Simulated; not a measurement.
# Tb2Au2Ge2, a composed functional: a self-consistent calculation at fixed positions

Program: an electronic-structure code (development build), plane waves with its own PAW datasets. The cell is a known structure type with other elements put in, then strained and with its atoms displaced. It was generated, and needn't be a real material.

## Input

Lengths are in Å, energies in eV and positions fractional. Keys for the starting density, mixing and convergence are left out.

```yaml
crystal:
  lattice:
    - [4.305275, -0.00342, 0.006187]
    - [-2.155599, 3.803586, -0.00064]
    - [0.011315, 0.005182, 8.052598]
  atoms:
    - { symbol: Tb, position: [0.036576, 0.032057, 0.014534] }
    - { symbol: Tb, position: [0.089393, 0.049466, 0.508649] }
    - { symbol: Au, position: [0.308502, 0.656156, 0.247126] }
    - { symbol: Au, position: [0.677738, 0.316708, 0.753776] }
    - { symbol: Ge, position: [0.30587, 0.669772, 0.767305] }
    - { symbol: Ge, position: [0.679182, 0.350148, 0.272699] }
kpoints:
  mp_grid: { grid: [5, 5, 3], shift: [0.5, 0.5, 0.0] }
magnetization:
  spin_polarized: false
scf:
  occupations: { method: fermi_dirac }
  lower_state_search: standard
hamiltonian:
  pseudopotentials: { kind: paw }
  xc: { exchange: r2scan, correlation: pbesol }
basis:
  ecutwfc: 500
```

## Result

- Free energy: -54901.7267 eV per cell, -9150.2878 eV per atom (its zero depends on the PAW datasets)
- Energy extrapolated to zero smearing: -54901.6282 eV per cell
- Valence electrons: 104
- k-points at the start of the run: 38
- Spin: not polarised

Electrons near each atom are the smooth valence density's integral over a sphere (radii in Å: Tb 1.40, Au 1.40, Ge 1.40). The spheres may overlap, only waves up to 11 Å⁻¹ are summed, and the values aren't ionic charges.

| Atom | Electrons |
|---|---|
| Tb 1 | 16.71 |
| Tb 2 | 16.73 |
| Au 3 | 18.12 |
| Au 4 | 18.11 |
| Ge 5 | 13.31 |
| Ge 6 | 13.31 |

Long-wave Fourier components of the smooth valence density, as its integral over the cell times exp(-iG·r), in electrons:

| h k l | d, Å | Re | Im |
|---|---|---|---|
| 0 0 1 | 8.053 | 0.24 | -0.59 |
| 0 0 2 | 4.026 | -22.9 | 1.70 |
| 0 1 0 | 3.802 | 0.83 | -7.30 |
| 1 -1 0 | 3.749 | -2.90 | -4.40 |
| 1 0 0 | 3.744 | 4.83 | -11.1 |
| 0 1 1 | 3.440 | 5.65 | 6.06 |
| 0 1 -1 | 3.436 | -4.87 | 0.95 |
| 1 -1 1 | 3.401 | 3.75 | 1.70 |
| 1 0 1 | 3.399 | -2.98 | 0.78 |
| 1 -1 -1 | 3.396 | -3.77 | 8.16 |
| 1 0 -1 | 3.391 | 6.22 | 2.17 |
| 0 1 2 | 2.766 | 41.1 | -10.8 |
| 0 1 -2 | 2.763 | 40.2 | 0.30 |
| 1 -1 2 | 2.746 | 45.3 | -8.25 |

This state isn't known to be the ground state.
